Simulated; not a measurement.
# Nb3CsO10Sr2, PBE: a self-consistent calculation at fixed positions

Program: an electronic-structure code (development build), plane waves with its own PAW datasets. The cell is strained, with displaced atoms. It was generated, and needn't be a real material.

## Input

Lengths are in Å, energies in eV and positions fractional. Keys for the starting density, mixing and convergence are left out.

```yaml
crystal:
  lattice:
    - [3.96592102, -0.00564226, 0.02131324]
    - [-0.00564226, 3.92981709, -0.0706653]
    - [0.08407049, -0.27874067, 15.46087784]
  atoms:
    - { symbol: Nb, position: [0.00176644, 0.99980417, 0.27831192] }
    - { symbol: Nb, position: [0.01953019, 0.9964007, 0.71538238] }
    - { symbol: Cs, position: [0.47492056, 0.48924772, 0.50174967] }
    - { symbol: Nb, position: [0.96538204, 0.96515336, 0.99703016] }
    - { symbol: O, position: [0.99870445, 0.02208937, 0.12278125] }
    - { symbol: O, position: [0.0161374, 0.00066753, 0.87139014] }
    - { symbol: O, position: [0.00660326, 0.45583283, 0.99670893] }
    - { symbol: O, position: [0.51352174, 0.9943631, 0.99970154] }
    - { symbol: Sr, position: [0.47871435, 0.50825704, 0.14828866] }
    - { symbol: Sr, position: [0.4829214, 0.47984292, 0.85055842] }
    - { symbol: O, position: [0.00858219, 0.00120902, 0.39468799] }
    - { symbol: O, position: [0.01224244, 0.9811589, 0.60810239] }
    - { symbol: O, position: [0.00756878, 0.50654788, 0.25579127] }
    - { symbol: O, position: [0.50422403, 0.99168952, 0.25714885] }
    - { symbol: O, position: [0.01924108, 0.51171536, 0.74811894] }
    - { symbol: O, position: [0.49180128, 0.00558121, 0.73926378] }
kpoints:
  mp_grid: { grid: [5, 5, 2], shift: [0.5, 0.5, 0.5] }
magnetization:
  spin_polarized: false
scf:
  occupations: { method: fermi_dirac }
  lower_state_search: "off"
hamiltonian:
  pseudopotentials: { kind: paw }
  xc: pbe
basis:
  ecutwfc: 420
```

## Result

- Free energy: -32109.6191 eV per cell, -2006.8512 eV per atom (its zero depends on the PAW datasets)
- Energy extrapolated to zero smearing: -32109.6191 eV per cell
- Valence electrons: 128
- k-points at the start of the run: 25
- Spin: not polarised

Electrons near each atom are the smooth valence density's integral over a sphere (radii in Å: Nb 1.40, Cs 1.40, O 0.95, Sr 1.40). The spheres may overlap, only waves up to 11 Å⁻¹ are summed, and the values aren't ionic charges.

| Atom | Electrons |
|---|---|
| Nb 1 | 12.12 |
| Nb 2 | 12.59 |
| Cs 3 | 6.69 |
| Nb 4 | 12.43 |
| O 5 | 5.72 |
| O 6 | 5.72 |
| O 7 | 5.79 |
| O 8 | 5.82 |
| Sr 9 | 8.07 |
| Sr 10 | 8.08 |
| O 11 | 5.69 |
| O 12 | 5.87 |
| O 13 | 5.79 |
| O 14 | 5.77 |
| O 15 | 5.77 |
| O 16 | 5.78 |

Long-wave Fourier components of the smooth valence density, as its integral over the cell times exp(-iG·r), in electrons:

| h k l | d, Å | Re | Im |
|---|---|---|---|
| 0 0 1 | 15.453 | 20.5 | 0.65 |
| 0 0 2 | 7.726 | -16.3 | -0.32 |
| 0 0 3 | 5.151 | 11.7 | 1.02 |
| 1 0 0 | 3.966 | 29.2 | -3.45 |
| 0 1 0 | 3.928 | 29.2 | 0.56 |
| 0 0 4 | 3.863 | 25.4 | 1.21 |
| 1 0 1 | 3.851 | 3.86 | 2.55 |
| 0 1 -1 | 3.840 | 1.19 | -0.58 |
| 1 0 -1 | 3.831 | -0.23 | 2.13 |
| 0 1 1 | 3.775 | 1.31 | -0.27 |
| 0 1 -2 | 3.553 | -5.91 | 0.37 |
| 1 0 2 | 3.544 | -5.31 | 3.93 |
| 1 0 -2 | 3.513 | -4.87 | 3.04 |
| 0 1 2 | 3.452 | -3.95 | -1.13 |

This state isn't known to be the ground state.
